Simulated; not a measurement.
# C2S8Hg4, r2SCAN: a self-consistent calculation at fixed positions

Program: an electronic-structure code (development build), plane waves with its own PAW datasets. The cell is a known structure type with other elements put in, at an estimated volume. It was generated, and needn't be a real material.

## Input

Lengths are in Å, energies in eV and positions fractional. Keys for the starting density, mixing and convergence are left out.

```yaml
crystal:
  lattice:
    - [6.995764, 0.0, 0.0]
    - [0.0, 5.052919, 0.0]
    - [-0.160125, 0.0, 9.360909]
  atoms:
    - { symbol: C, position: [0.5, 0.551, 0.75] }
    - { symbol: C, position: [0.5, 0.449, 0.25] }
    - { symbol: S, position: [0.72, 0.38, 0.259] }
    - { symbol: S, position: [0.28, 0.38, 0.241] }
    - { symbol: S, position: [0.28, 0.62, 0.741] }
    - { symbol: S, position: [0.72, 0.62, 0.759] }
    - { symbol: Hg, position: [0.1939, 0.0419, 0.0138] }
    - { symbol: Hg, position: [0.8061, 0.0419, 0.4862] }
    - { symbol: Hg, position: [0.8061, 0.9581, 0.9862] }
    - { symbol: Hg, position: [0.1939, 0.9581, 0.5138] }
    - { symbol: S, position: [0.506, 0.769, 0.093] }
    - { symbol: S, position: [0.494, 0.769, 0.407] }
    - { symbol: S, position: [0.494, 0.231, 0.907] }
    - { symbol: S, position: [0.506, 0.231, 0.593] }
kpoints:
  mp_grid: { grid: [3, 4, 2], shift: [0.0, 0.5, 0.0] }
magnetization:
  spin_polarized: false
scf:
  occupations: { method: fermi_dirac }
  lower_state_search: "off"
hamiltonian:
  pseudopotentials: { kind: paw }
  xc: r2scan
basis:
  ecutwfc: 500
```

## Result

- Free energy: -63052.2947 eV per cell, -4503.7353 eV per atom (its zero depends on the PAW datasets)
- Energy extrapolated to zero smearing: -63052.1783 eV per cell
- Valence electrons: 136
- k-points at the start of the run: 8
- Spin: not polarised

Electrons near each atom are the smooth valence density's integral over a sphere (radii in Å: C 1.06, S 1.32, Hg 1.40). The spheres may overlap, only waves up to 11 Å⁻¹ are summed, and the values aren't ionic charges.

| Atom | Electrons |
|---|---|
| C 1 | 4.35 |
| C 2 | 4.35 |
| S 3 | 5.75 |
| S 4 | 5.75 |
| S 5 | 5.75 |
| S 6 | 5.75 |
| Hg 7 | 18.56 |
| Hg 8 | 18.56 |
| Hg 9 | 18.56 |
| Hg 10 | 18.56 |
| S 11 | 5.18 |
| S 12 | 5.18 |
| S 13 | 5.18 |
| S 14 | 5.18 |

Long-wave Fourier components of the smooth valence density, as its integral over the cell times exp(-iG·r), in electrons:

| h k l | d, Å | Re | Im |
|---|---|---|---|
| 1 0 0 | 6.995 | -6.41 | 0.00 |
| 0 1 0 | 5.053 | 47.6 | 0.00 |
| 0 0 2 | 4.681 | 47.6 | 0.00 |
| 0 1 1 | 4.447 | -5.44 | 0.00 |
| 0 1 -1 | 4.447 | 5.44 | 0.00 |
| 1 1 0 | 4.096 | 26.1 | 0.00 |
| 1 -1 0 | 4.096 | 26.1 | 0.00 |
| 1 0 -2 | 3.921 | 33.8 | 0.00 |
| 1 0 2 | 3.860 | 12.3 | 0.00 |
| 1 1 -1 | 3.766 | -10.7 | 0.00 |
| 1 -1 -1 | 3.766 | 10.7 | 0.00 |
| 1 1 1 | 3.739 | -19.4 | 0.00 |
| 1 -1 1 | 3.739 | 19.4 | 0.00 |
| 2 0 0 | 3.497 | -36.6 | 0.00 |

This state isn't known to be the ground state.
